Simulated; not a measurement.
# B4Ta2, a composed functional: a self-consistent calculation at fixed positions

Program: an electronic-structure code (development build), plane waves with its own PAW datasets. The cell is strained, with displaced atoms. It was generated, and needn't be a real material.

## Input

Lengths are in Å, energies in eV and positions fractional. Keys for the starting density, mixing and convergence are left out.

```yaml
crystal:
  lattice:
    - [2.948925, 0.013898, -3.163276]
    - [-1.529197, 2.738597, -0.062046]
    - [3.116248, -0.043697, 3.318759]
  atoms:
    - { symbol: B, position: [0.435204, 0.684769, 0.881695] }
    - { symbol: B, position: [0.925061, 0.658722, 0.429054] }
    - { symbol: B, position: [0.07617, 0.25772, 0.57492] }
    - { symbol: B, position: [0.54531, 0.346344, 0.070395] }
    - { symbol: Ta, position: [0.003517, 0.965284, 0.051132] }
    - { symbol: Ta, position: [0.529423, 0.940734, 0.492104] }
kpoints:
  mp_grid: { grid: [3, 4, 3], shift: [0, 0, 0] }
magnetization:
  spin_polarized: false
scf:
  occupations: { method: gaussian, width: 0.2019 }
hamiltonian:
  pseudopotentials: { kind: paw }
  xc: { preset: r2scan0, exx: 0.08 }
basis:
  ecutwfc: 500
```

## Result

The hybrid ran on the mesh above. Its free energy and density were then corrected to a 5×7×4 mesh, by adding the change that an r2SCAN run showed between the two meshes.

- Free energy: -20514.2142 eV per cell, -3419.0357 eV per atom (its zero depends on the PAW datasets)
- Valence electrons: 38
- k-points at the start of the run: 19
- Spin: not polarised

Electrons near each atom are the smooth valence density's integral over a sphere (radii in Å: B 1.15, Ta 1.40). The spheres may overlap, only waves up to 11 Å⁻¹ are summed, and the values aren't ionic charges.

| Atom | Electrons |
|---|---|
| B 1 | 3.53 |
| B 2 | 3.61 |
| B 3 | 3.62 |
| B 4 | 3.50 |
| Ta 5 | 11.78 |
| Ta 6 | 11.88 |

Long-wave Fourier components of the smooth valence density, as the integral over the cell of the density times exp(-iG·r), in electrons:

| h k l | d, Å | Re | Im |
|---|---|---|---|
| 0 0 1 | 4.166 | -0.79 | -2.78 |
| 1 0 0 | 4.020 | -0.07 | 1.19 |
| 1 0 -1 | 3.237 | 7.72 | 0.71 |
| 0 1 -1 | 2.867 | -0.76 | 1.09 |
| 1 -1 0 | 2.776 | 1.63 | 1.79 |
| 0 1 0 | 2.731 | 9.28 | 3.39 |
| 1 -1 1 | 2.659 | 7.40 | -5.78 |
| 1 0 1 | 2.639 | 7.99 | -3.00 |
| 0 1 -2 | 2.111 | 7.75 | 3.83 |
| 1 1 -1 | 2.105 | 7.74 | 2.45 |
| 0 0 2 | 2.083 | 7.91 | -1.73 |
| 1 -1 -1 | 2.070 | 7.86 | -1.84 |
| 1 0 -2 | 2.024 | -0.17 | 3.26 |
| 2 0 0 | 2.010 | 8.14 | -1.25 |

This state isn't known to be the ground state.
